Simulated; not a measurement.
# S4Tl3Ta, PBE with spin-orbit coupling: a self-consistent calculation at fixed positions

Program: an electronic-structure code (development build), plane waves with its own PAW datasets. The cell is strained, with displaced atoms. It was generated, and needn't be a real material.

## Input

Lengths are in Å, energies in eV and positions fractional. Keys for the starting density, mixing and convergence are left out.

```yaml
crystal:
  lattice:
    - [-3.986326, 3.85409, 3.777387]
    - [4.038758, -4.006337, 3.982067]
    - [3.819536, 3.839548, -3.929635]
  atoms:
    - { symbol: S, position: [0.39289, 0.378024, 0.375302] }
    - { symbol: S, position: [0.625345, 0.999795, 0.984477] }
    - { symbol: S, position: [0.020652, 0.015956, 0.662444] }
    - { symbol: S, position: [0.017832, 0.635657, 0.023749] }
    - { symbol: Tl, position: [0.02829, 0.521498, 0.531159] }
    - { symbol: Tl, position: [0.480378, 0.011714, 0.501068] }
    - { symbol: Tl, position: [0.4759, 0.479355, 0.990019] }
    - { symbol: Ta, position: [0.946346, 0.961014, 0.97331] }
kpoints:
  mp_grid: { grid: [4, 3, 4], shift: [0.0, 0.0, 0.5] }
magnetization:
  noncollinear: true
  spin_orbit: true
scf:
  occupations: { method: fermi_dirac }
hamiltonian:
  pseudopotentials: { kind: paw_fr }
  xc: pbe
basis:
  ecutwfc: 420
```

## Result

- Free energy: -48006.1321 eV per cell, -6000.7665 eV per atom (its zero depends on the PAW datasets)
- Energy extrapolated to zero smearing: -48006.1317 eV per cell
- Valence electrons: 76
- k-points at the start of the run: 24
- Spin: spinor wavefunctions, with every site's spin moment under 0.01 μB

Electrons near each atom are the smooth valence density's integral over a sphere (radii in Å: S 1.32, Tl 1.40, Ta 1.40). The spheres may overlap, only waves up to 11 Å⁻¹ are summed, and the values aren't ionic charges.

| Atom | Electrons |
|---|---|
| S 1 | 5.09 |
| S 2 | 5.32 |
| S 3 | 5.24 |
| S 4 | 5.17 |
| Tl 5 | 11.14 |
| Tl 6 | 11.17 |
| Tl 7 | 11.16 |
| Ta 8 | 10.95 |

Long-wave Fourier components of the smooth valence density, as the integral over the cell of the density times exp(-iG·r), in electrons:

| h k l | d, Å | Re | Im |
|---|---|---|---|
| 1 -1 0 | 5.612 | 2.54 | -0.85 |
| 0 1 -1 | 5.568 | 2.72 | 0.16 |
| 0 1 0 | 5.551 | 2.49 | 1.53 |
| 1 0 -1 | 5.484 | 3.09 | 1.57 |
| 0 0 1 | 5.379 | 3.30 | 4.82 |
| 1 0 0 | 5.355 | 1.49 | -2.08 |
| 1 -1 -1 | 3.926 | 25.0 | 1.86 |
| 1 1 -1 | 3.877 | 22.8 | 5.19 |
| 1 -1 1 | 3.842 | 22.7 | 3.52 |
| 1 -2 0 | 3.270 | -1.46 | 6.17 |
| 1 -2 1 | 3.248 | -1.47 | 10.4 |
| 0 2 -1 | 3.247 | -2.08 | -2.34 |
| 2 -1 -1 | 3.199 | -1.92 | -9.39 |
| 1 1 -2 | 3.174 | -2.55 | 8.39 |

This state isn't known to be the ground state.
